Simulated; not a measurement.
# Pd4As8, a composed functional +U: a self-consistent calculation at fixed positions

Program: an electronic-structure code (development build), plane waves with its own PAW datasets. The cell is a known structure type with other elements put in, at an estimated volume. It was generated, and needn't be a real material.

## Input

Lengths are in Å, energies in eV and positions fractional. Keys for the starting density, mixing and convergence are left out.

```yaml
crystal:
  lattice:
    - [6.03822096, 0.0, 0.0]
    - [0.0, 6.03822096, 0.0]
    - [0.0, 0.0, 6.03822096]
  atoms:
    - { symbol: Pd, position: [0.0, 0.0, 0.0] }
    - { symbol: Pd, position: [0.5, 0.0, 0.5] }
    - { symbol: Pd, position: [0.5, 0.5, 0.0] }
    - { symbol: Pd, position: [0.0, 0.5, 0.5] }
    - { symbol: As, position: [0.38, 0.38, 0.38] }
    - { symbol: As, position: [0.12, 0.62, 0.88] }
    - { symbol: As, position: [0.88, 0.12, 0.62] }
    - { symbol: As, position: [0.62, 0.88, 0.12] }
    - { symbol: As, position: [0.62, 0.62, 0.62] }
    - { symbol: As, position: [0.88, 0.38, 0.12] }
    - { symbol: As, position: [0.12, 0.88, 0.38] }
    - { symbol: As, position: [0.38, 0.12, 0.88] }
kpoints:
  mp_grid: { grid: [3, 3, 3], shift: [0.5, 0.5, 0.5] }
magnetization:
  spin_polarized: false
scf:
  occupations: { method: fermi_dirac }
  lower_state_search: "off"
hamiltonian:
  pseudopotentials: { kind: paw }
  xc: { exchange: { pbe: 0.66, b88: 0.34 }, correlation: lyp }
  hubbard:
    projectors: all-electron-ortho-atomic
    sites: [{ species: Pd, l: d, u_eff: 3.78 }]
basis:
  ecutwfc: 420
```

## Result

- Free energy: -66778.2501 eV per cell, -5564.8542 eV per atom (its zero depends on the PAW datasets)
- Energy extrapolated to zero smearing: -66778.1935 eV per cell
- Valence electrons: 192
- k-points at the start of the run: 4
- Spin: not polarised

Electrons near each atom are the smooth valence density's integral over a sphere (radii in Å: Pd 1.40, As 1.40). The spheres may overlap, only waves up to 11 Å⁻¹ are summed, and the values aren't ionic charges.

| Atom | Electrons |
|---|---|
| Pd 1 | 17.65 |
| Pd 2 | 17.65 |
| Pd 3 | 17.65 |
| Pd 4 | 17.65 |
| As 5 | 14.10 |
| As 6 | 14.10 |
| As 7 | 14.10 |
| As 8 | 14.10 |
| As 9 | 14.10 |
| As 10 | 14.10 |
| As 11 | 14.10 |
| As 12 | 14.10 |

Eigenvalues of the Hubbard occupation matrices (for one spin):

- Pd 1 4d: 0.84 0.84 0.98 0.98 0.98
- Pd 2 4d: 0.84 0.84 0.98 0.98 0.98
- Pd 3 4d: 0.84 0.84 0.98 0.98 0.98
- Pd 4 4d: 0.84 0.84 0.98 0.98 0.98

Long-wave Fourier components of the smooth valence density, as its integral over the cell times exp(-iG·r), in electrons:

| h k l | d, Å | Re | Im |
|---|---|---|---|
| 1 1 1 | 3.486 | 17.9 | 0.00 |
| 1 1 -1 | 3.486 | 17.9 | 0.00 |
| 1 -1 1 | 3.486 | 17.9 | 0.00 |
| 1 -1 -1 | 3.486 | 17.9 | 0.00 |
| 0 0 2 | 3.019 | 52.1 | 0.00 |
| 0 2 0 | 3.019 | 52.1 | 0.00 |
| 2 0 0 | 3.019 | 52.1 | 0.00 |
| 0 2 1 | 2.700 | 50.9 | 0.00 |
| 0 2 -1 | 2.700 | -50.9 | 0.00 |
| 1 0 2 | 2.700 | 50.9 | 0.00 |
| 1 0 -2 | 2.700 | -50.9 | 0.00 |
| 2 1 0 | 2.700 | 50.9 | 0.00 |
| 2 -1 0 | 2.700 | -50.9 | 0.00 |
| 1 1 2 | 2.465 | -34.6 | 0.00 |

This state isn't known to be the ground state.
